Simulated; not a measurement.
# Zn2Cr4S8, a composed functional: a self-consistent calculation at fixed positions

Program: an electronic-structure code (development build), plane waves with its own PAW datasets. The cell matches entry 9006521 of the Crystallography Open Database, at 1.043 times its volume per atom.

## Input

Lengths are in Å, energies in eV and positions fractional. Keys for the starting density, mixing and convergence are left out.

```yaml
crystal:
  lattice:
    - [0.0, 5.05758, 5.05758]
    - [5.05758, 0.0, 5.05758]
    - [5.05758, 5.05758, 0.0]
  atoms:
    - { symbol: Zn, position: [0.125, 0.125, 0.125] }
    - { symbol: Zn, position: [0.875, 0.875, 0.875] }
    - { symbol: Cr, position: [0.5, 0.5, 0.5] }
    - { symbol: Cr, position: [0.0, 0.5, 0.5] }
    - { symbol: Cr, position: [0.5, 0.5, 0.0] }
    - { symbol: Cr, position: [0.5, 0.0, 0.5] }
    - { symbol: S, position: [0.25958, 0.25958, 0.25958] }
    - { symbol: S, position: [0.27874, 0.74042, 0.74042] }
    - { symbol: S, position: [0.25958, 0.25958, 0.72126] }
    - { symbol: S, position: [0.74042, 0.27874, 0.74042] }
    - { symbol: S, position: [0.72126, 0.25958, 0.25958] }
    - { symbol: S, position: [0.74042, 0.74042, 0.74042] }
    - { symbol: S, position: [0.25958, 0.72126, 0.25958] }
    - { symbol: S, position: [0.74042, 0.74042, 0.27874] }
kpoints:
  mp_grid: { grid: [3, 3, 3], shift: [0.0, 0.0, 0.0] }
magnetization:
  spin_polarized: false
scf:
  occupations: { method: tetrahedron }
  lower_state_search: "off"
hamiltonian:
  pseudopotentials: { kind: paw }
  xc: { exchange: b88, correlation: pbe }
basis:
  ecutwfc: 420
```

## Result

- Free energy: -27442.0468 eV per cell, -1960.1462 eV per atom (its zero depends on the PAW datasets)
- Valence electrons: 128
- k-points at the start of the run: 4
- Spin: not polarised

Electrons near each atom are the smooth valence density's integral over a sphere (radii in Å: Zn 1.40, Cr 1.40, S 1.32). The spheres may overlap, only waves up to 11 Å⁻¹ are summed, and the values aren't ionic charges.

| Atom | Electrons |
|---|---|
| Zn 1 | 11.38 |
| Zn 2 | 11.38 |
| Cr 3 | 13.33 |
| Cr 4 | 13.33 |
| Cr 5 | 13.33 |
| Cr 6 | 13.33 |
| S 7 | 5.39 |
| S 8 | 5.39 |
| S 9 | 5.39 |
| S 10 | 5.39 |
| S 11 | 5.39 |
| S 12 | 5.39 |
| S 13 | 5.39 |
| S 14 | 5.39 |

Long-wave Fourier components of the smooth valence density, as its integral over the cell times exp(-iG·r), in electrons:

| h k l | d, Å | Re | Im |
|---|---|---|---|
| 0 0 1 | 5.840 | -13.1 | 0.00 |
| 0 1 0 | 5.840 | -13.1 | 0.00 |
| 1 0 0 | 5.840 | -13.1 | 0.00 |
| 1 1 1 | 5.840 | 13.1 | 0.00 |
| 0 1 -1 | 3.576 | 18.5 | 0.00 |
| 1 0 -1 | 3.576 | 18.5 | 0.00 |
| 1 1 2 | 3.576 | -18.5 | 0.00 |
| 1 2 1 | 3.576 | -18.5 | 0.00 |
| 1 -1 0 | 3.576 | 18.5 | 0.00 |
| 2 1 1 | 3.576 | -18.5 | 0.00 |
| 0 1 2 | 3.050 | -30.2 | 0.00 |
| 0 2 1 | 3.050 | -30.2 | 0.00 |
| 1 0 2 | 3.050 | -30.2 | 0.00 |
| 1 1 -1 | 3.050 | 30.2 | 0.00 |

This state isn't known to be the ground state.
